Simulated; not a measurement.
# Lu4Sr3O9, a composed functional: a self-consistent calculation at fixed positions

Program: an electronic-structure code (development build), plane waves with its own PAW datasets. The cell is a known structure type with other elements put in, at an estimated volume. It was generated, and needn't be a real material.

## Input

Lengths are in Å, energies in eV and positions fractional. Keys for the starting density, mixing and convergence are left out.

```yaml
crystal:
  lattice:
    - [2.956289, 5.120439, 0.0]
    - [-2.956289, 5.120439, 0.0]
    - [0.0, -3.413626, 8.090328]
  atoms:
    - { symbol: Lu, position: [0.4373, 0.4373, 0.3119] }
    - { symbol: Sr, position: [0.0, 0.0, 0.0] }
    - { symbol: Lu, position: [0.868, 0.868, 0.604] }
    - { symbol: Sr, position: [0.1747, 0.1747, 0.5241] }
    - { symbol: Lu, position: [0.7331, 0.7331, 0.1993] }
    - { symbol: Lu, position: [0.3178, 0.3178, 0.9534] }
    - { symbol: Sr, position: [0.5868, 0.5868, 0.7604] }
    - { symbol: O, position: [0.146, 0.032, 0.771] }
    - { symbol: O, position: [0.593, 0.146, 0.771] }
    - { symbol: O, position: [0.032, 0.593, 0.771] }
    - { symbol: O, position: [0.112, 0.592, 0.417] }
    - { symbol: O, position: [0.713, 0.112, 0.417] }
    - { symbol: O, position: [0.592, 0.713, 0.417] }
    - { symbol: O, position: [0.056, 0.476, 0.108] }
    - { symbol: O, position: [0.576, 0.056, 0.108] }
    - { symbol: O, position: [0.476, 0.576, 0.108] }
kpoints:
  mp_grid: { grid: [4, 4, 3], shift: [0.0, 0.0, 0.0] }
magnetization:
  spin_polarized: false
scf:
  occupations: { method: cold, width: 0.2407 }
  lower_state_search: "off"
hamiltonian:
  pseudopotentials: { kind: paw }
  xc: { exchange: { rpw86: 0.8, pbe: 0.2 }, correlation: pbe }
basis:
  ecutwfc: 420
```

## Result

- Free energy: -75051.9893 eV per cell, -4690.7493 eV per atom (its zero depends on the PAW datasets)
- Energy extrapolated to zero smearing: -75051.9893 eV per cell
- Valence electrons: 184
- k-points at the start of the run: 26
- Spin: not polarised

Electrons near each atom are the smooth valence density's integral over a sphere (radii in Å: Lu 1.40, Sr 1.40, O 0.95). The spheres may overlap, only waves up to 11 Å⁻¹ are summed, and the values aren't ionic charges.

| Atom | Electrons |
|---|---|
| Lu 1 | 23.47 |
| Sr 2 | 8.09 |
| Lu 3 | 23.30 |
| Sr 4 | 8.03 |
| Lu 5 | 23.69 |
| Lu 6 | 23.52 |
| Sr 7 | 7.99 |
| O 8 | 5.70 |
| O 9 | 5.70 |
| O 10 | 5.70 |
| O 11 | 5.73 |
| O 12 | 5.73 |
| O 13 | 5.73 |
| O 14 | 5.82 |
| O 15 | 5.82 |
| O 16 | 5.82 |

Long-wave Fourier components of the smooth valence density, as its integral over the cell times exp(-iG·r), in electrons:

| h k l | d, Å | Re | Im |
|---|---|---|---|
| 0 0 1 | 8.090 | 3.65 | -15.2 |
| 1 0 0 | 5.010 | -14.8 | 8.85 |
| 0 1 0 | 5.010 | -14.8 | 8.85 |
| 1 1 -1 | 5.010 | -14.8 | -8.85 |
| 1 0 -1 | 4.718 | -22.1 | -48.3 |
| 0 1 -1 | 4.718 | -22.1 | -48.3 |
| 1 1 0 | 4.718 | -22.1 | 48.3 |
| 0 0 2 | 4.045 | -6.35 | -4.66 |
| 1 0 1 | 3.913 | -0.80 | 9.13 |
| 0 1 1 | 3.913 | -0.80 | 9.13 |
| 1 1 -2 | 3.913 | -0.80 | -9.13 |
| 1 0 -2 | 3.523 | -15.7 | 0.82 |
| 0 1 -2 | 3.523 | -15.7 | 0.82 |
| 1 1 1 | 3.523 | -15.7 | -0.82 |

This state isn't known to be the ground state.
